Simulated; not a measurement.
# Sc2Fe2O6, PBE: a self-consistent calculation at fixed positions

Program: an electronic-structure code (development build), plane waves with its own PAW datasets. The cell is strained, with displaced atoms. It was generated, and needn't be a real material.

## Input

Lengths are in Å, energies in eV and positions fractional. Keys for the starting density, mixing and convergence are left out.

```yaml
crystal:
  lattice:
    - [2.628724, 4.593756, 0.002495]
    - [-2.653833, 4.608252, -0.010531]
    - [0.020014, -3.07148, 4.732414]
  atoms:
    - { symbol: Sc, position: [0.227754, 0.226554, 0.646486] }
    - { symbol: Sc, position: [0.70305, 0.741658, 0.127421] }
    - { symbol: Fe, position: [0.944689, 0.019785, 0.94212], spin: 4.0 }
    - { symbol: Fe, position: [0.485639, 0.468282, 0.464408], spin: -4.0 }
    - { symbol: O, position: [0.132325, 0.38616, 0.344983] }
    - { symbol: O, position: [0.818198, 0.084915, 0.328479] }
    - { symbol: O, position: [0.386673, 0.80072, 0.352649] }
    - { symbol: O, position: [0.307168, 0.858961, 0.807462] }
    - { symbol: O, position: [0.860509, 0.595773, 0.810636] }
    - { symbol: O, position: [0.601947, 0.302606, 0.834957] }
kpoints:
  mp_grid: { grid: [4, 4, 4], shift: [0.0, 0.0, 0.5] }
magnetization:
  spin_polarized: true
scf:
  occupations: { method: fermi_dirac, width: 0.0286 }
hamiltonian:
  pseudopotentials: { kind: paw }
  xc: pbe
basis:
  ecutwfc: 420
```

## Result

- Free energy: -16643.8943 eV per cell, -1664.3894 eV per atom (its zero depends on the PAW datasets)
- Energy extrapolated to zero smearing: -16643.8943 eV per cell
- Valence electrons: 90
- k-points at the start of the run: 32
- Spin: collinear
- Total spin moment of the cell: about 0.0 μB

Electrons near each atom are the smooth valence density's integral over a sphere (radii in Å: Sc 1.40, Fe 1.40, O 0.95). The spheres may overlap, only waves up to 11 Å⁻¹ are summed, and the values aren't ionic charges. The spin moments are the program's own, from other spheres that don't overlap.

| Atom | Electrons | Spin moment, μB |
|---|---|---|
| Sc 1 | 10.19 | 0.01 |
| Sc 2 | 10.26 | -0.01 |
| Fe 3 | 15.74 | 3.26 |
| Fe 4 | 15.88 | -3.41 |
| O 5 | 5.71 | -0.08 |
| O 6 | 5.73 | -0.05 |
| O 7 | 5.65 | -0.19 |
| O 8 | 5.67 | 0.11 |
| O 9 | 5.69 | 0.05 |
| O 10 | 5.82 | 0.16 |

Long-wave Fourier components of the smooth valence density, as the integral over the cell of the density times exp(-iG·r), in electrons:

| h k l | d, Å | Re | Im |
|---|---|---|---|
| 0 0 1 | 4.730 | -2.01 | 3.62 |
| 1 1 -1 | 4.379 | -1.94 | -2.38 |
| 0 1 0 | 4.362 | 0.44 | -3.12 |
| 1 0 0 | 4.355 | -2.91 | 2.74 |
| 0 1 -1 | 3.864 | 12.7 | 6.91 |
| 1 1 0 | 3.857 | 13.0 | -2.48 |
| 1 0 -1 | 3.836 | 13.2 | 12.3 |
| 1 1 -2 | 2.812 | 21.9 | -17.8 |
| 1 0 1 | 2.807 | 20.8 | 19.5 |
| 0 1 1 | 2.800 | 23.8 | 12.2 |
| 1 2 -1 | 2.659 | 20.3 | -6.39 |
| 2 1 -1 | 2.646 | 19.4 | -1.38 |
| 1 -1 0 | 2.641 | 21.1 | 5.92 |
| 0 1 -2 | 2.420 | -3.71 | -3.86 |

This state isn't known to be the ground state.
